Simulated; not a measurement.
# Cr2Sn2Te3F, r2SCANh: a self-consistent calculation at fixed positions

Program: an electronic-structure code (development build), plane waves with its own PAW datasets. The cell is a crystal's, with a point defect. It was generated, and needn't be a real material.

## Input

Lengths are in Å, energies in eV and positions fractional. Keys for the starting density, mixing and convergence are left out.

```yaml
crystal:
  lattice:
    - [0.049934, 6.098405, 0.13434]
    - [6.022845, 0.049934, 0.059704]
    - [2.980298, 2.947959, -5.653865]
  atoms:
    - { symbol: Cr, position: [0.460548, 0.46598, 0.020877] }
    - { symbol: Cr, position: [0.205733, 0.816362, 0.488371] }
    - { symbol: Sn, position: [0.978836, 0.06364, 0.002393] }
    - { symbol: Sn, position: [0.732915, 0.167788, 0.503387] }
    - { symbol: Te, position: [0.38251, 0.401734, 0.741567] }
    - { symbol: Te, position: [0.598911, 0.091914, 0.300281] }
    - { symbol: F, position: [0.911373, 0.900307, 0.726528] }
    - { symbol: Te, position: [0.16197, 0.619735, 0.2497] }
kpoints:
  mp_grid: { grid: [2, 2, 2], shift: [0, 0, 0] }
magnetization:
  spin_polarized: false
scf:
  occupations: { method: fermi_dirac, width: 0.0251 }
hamiltonian:
  pseudopotentials: { kind: paw }
  xc: r2scanh
basis:
  ecutwfc: 500
```

## Result

The hybrid ran on the mesh above. Its free energy and density were then corrected to a 4×4×3 mesh, by adding the change that an r2SCAN run showed between the two meshes.

- Free energy: -40621.8814 eV per cell, -5077.7352 eV per atom (its zero depends on the PAW datasets)
- Valence electrons: 111
- k-points at the start of the run: 8
- Spin: not polarised

Electrons near each atom are the smooth valence density's integral over a sphere (radii in Å: Cr 1.40, Sn 1.40, Te 1.40, F 0.96). The spheres may overlap, only waves up to 11 Å⁻¹ are summed, and the values aren't ionic charges.

| Atom | Electrons |
|---|---|
| Cr 1 | 13.41 |
| Cr 2 | 13.21 |
| Sn 3 | 12.37 |
| Sn 4 | 12.72 |
| Te 5 | 14.33 |
| Te 6 | 14.91 |
| F 7 | 6.70 |
| Te 8 | 14.28 |

Long-wave Fourier components of the smooth valence density, as its integral over the cell times exp(-iG·r), in electrons:

| h k l | d, Å | Re | Im |
|---|---|---|---|
| 0 0 1 | 5.746 | -5.88 | -8.83 |
| 1 0 0 | 5.484 | -6.42 | -11.0 |
| 0 1 0 | 5.376 | 5.13 | -7.89 |
| 0 1 1 | 5.292 | -8.63 | -11.1 |
| 1 0 1 | 5.289 | 0.60 | -3.58 |
| 1 1 1 | 4.317 | 6.71 | -2.43 |
| 1 -1 0 | 4.250 | -3.40 | 7.28 |
| 1 1 0 | 3.528 | 38.5 | 42.5 |
| 1 -1 -1 | 3.445 | 34.1 | -27.5 |
| 1 -1 1 | 3.389 | 37.2 | 42.4 |
| 1 1 2 | 3.380 | 29.5 | -31.7 |
| 1 0 -1 | 3.309 | 0.12 | -3.22 |
| 0 1 -1 | 3.260 | -17.4 | -1.91 |
| 0 1 2 | 3.204 | 12.2 | 3.38 |

This state isn't known to be the ground state.
